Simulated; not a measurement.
# As4O6KF3, PBE: a self-consistent calculation at fixed positions

Program: an electronic-structure code (development build), plane waves with its own PAW datasets. The cell is a known structure type with other elements put in, then strained and with its atoms displaced. It was generated, and needn't be a real material.

## Input

Lengths are in Å, energies in eV and positions fractional. Keys for the starting density, mixing and convergence are left out.

```yaml
crystal:
  lattice:
    - [5.252687, -0.106665, -0.086523]
    - [-2.718718, 4.512104, -0.103177]
    - [-0.157647, -0.308092, 9.261227]
  atoms:
    - { symbol: As, position: [0.336557, 0.672022, 0.270359] }
    - { symbol: As, position: [0.670802, 0.338086, 0.274036] }
    - { symbol: As, position: [0.33001, 0.664673, 0.726728] }
    - { symbol: As, position: [0.662766, 0.337253, 0.726717] }
    - { symbol: O, position: [0.005652, 0.504685, 0.173737] }
    - { symbol: O, position: [0.508468, 0.004582, 0.167707] }
    - { symbol: O, position: [0.502727, 0.503649, 0.168674] }
    - { symbol: O, position: [0.498813, 0.002758, 0.829475] }
    - { symbol: O, position: [0.997721, 0.5002, 0.829988] }
    - { symbol: O, position: [0.501051, 0.503032, 0.830041] }
    - { symbol: K, position: [0.003082, 0.999833, 0.000583] }
    - { symbol: F, position: [0.998806, 0.001459, 0.500093] }
    - { symbol: F, position: [0.995877, 0.996905, 0.380284] }
    - { symbol: F, position: [0.003479, 0.004976, 0.617716] }
kpoints:
  mp_grid: { grid: [4, 4, 2], shift: [0.0, 0.0, 0.0] }
magnetization:
  spin_polarized: false
scf:
  occupations: { method: fermi_dirac }
  lower_state_search: "off"
hamiltonian:
  pseudopotentials: { kind: paw }
  xc: pbe
basis:
  ecutwfc: 420
```

## Result

- Free energy: -26764.7018 eV per cell, -1911.7644 eV per atom (its zero depends on the PAW datasets)
- Energy extrapolated to zero smearing: -26764.6971 eV per cell
- Valence electrons: 126
- k-points at the start of the run: 20
- Spin: not polarised

Electrons near each atom are the smooth valence density's integral over a sphere (radii in Å: As 1.40, O 0.95, K 1.40, F 0.96). The spheres may overlap, only waves up to 11 Å⁻¹ are summed, and the values aren't ionic charges.

| Atom | Electrons |
|---|---|
| As 1 | 15.45 |
| As 2 | 15.21 |
| As 3 | 15.25 |
| As 4 | 15.31 |
| O 5 | 5.90 |
| O 6 | 5.84 |
| O 7 | 5.78 |
| O 8 | 5.83 |
| O 9 | 5.85 |
| O 10 | 5.80 |
| K 11 | 7.81 |
| F 12 | 9.13 |
| F 13 | 7.75 |
| F 14 | 7.85 |

Long-wave Fourier components of the smooth valence density, as its integral over the cell times exp(-iG·r), in electrons:

| h k l | d, Å | Re | Im |
|---|---|---|---|
| 0 0 1 | 9.242 | 0.31 | -0.12 |
| 0 0 2 | 4.621 | -49.8 | -0.35 |
| 1 -1 0 | 4.606 | -9.29 | -0.33 |
| 0 1 0 | 4.448 | -9.84 | 0.48 |
| 1 0 0 | 4.437 | -9.50 | 0.20 |
| 1 -1 1 | 4.128 | -9.41 | 0.46 |
| 0 1 -1 | 4.118 | -10.5 | 0.75 |
| 1 -1 -1 | 4.117 | -10.5 | -0.44 |
| 1 0 -1 | 4.103 | -11.0 | 0.00 |
| 0 1 1 | 3.907 | -9.09 | -0.08 |
| 1 0 1 | 3.905 | -9.34 | -0.54 |
| 0 1 -2 | 3.318 | 37.2 | -0.69 |
| 1 0 -2 | 3.307 | 37.1 | -0.45 |
| 1 -1 2 | 3.268 | 36.9 | 0.10 |

This state isn't known to be the ground state.
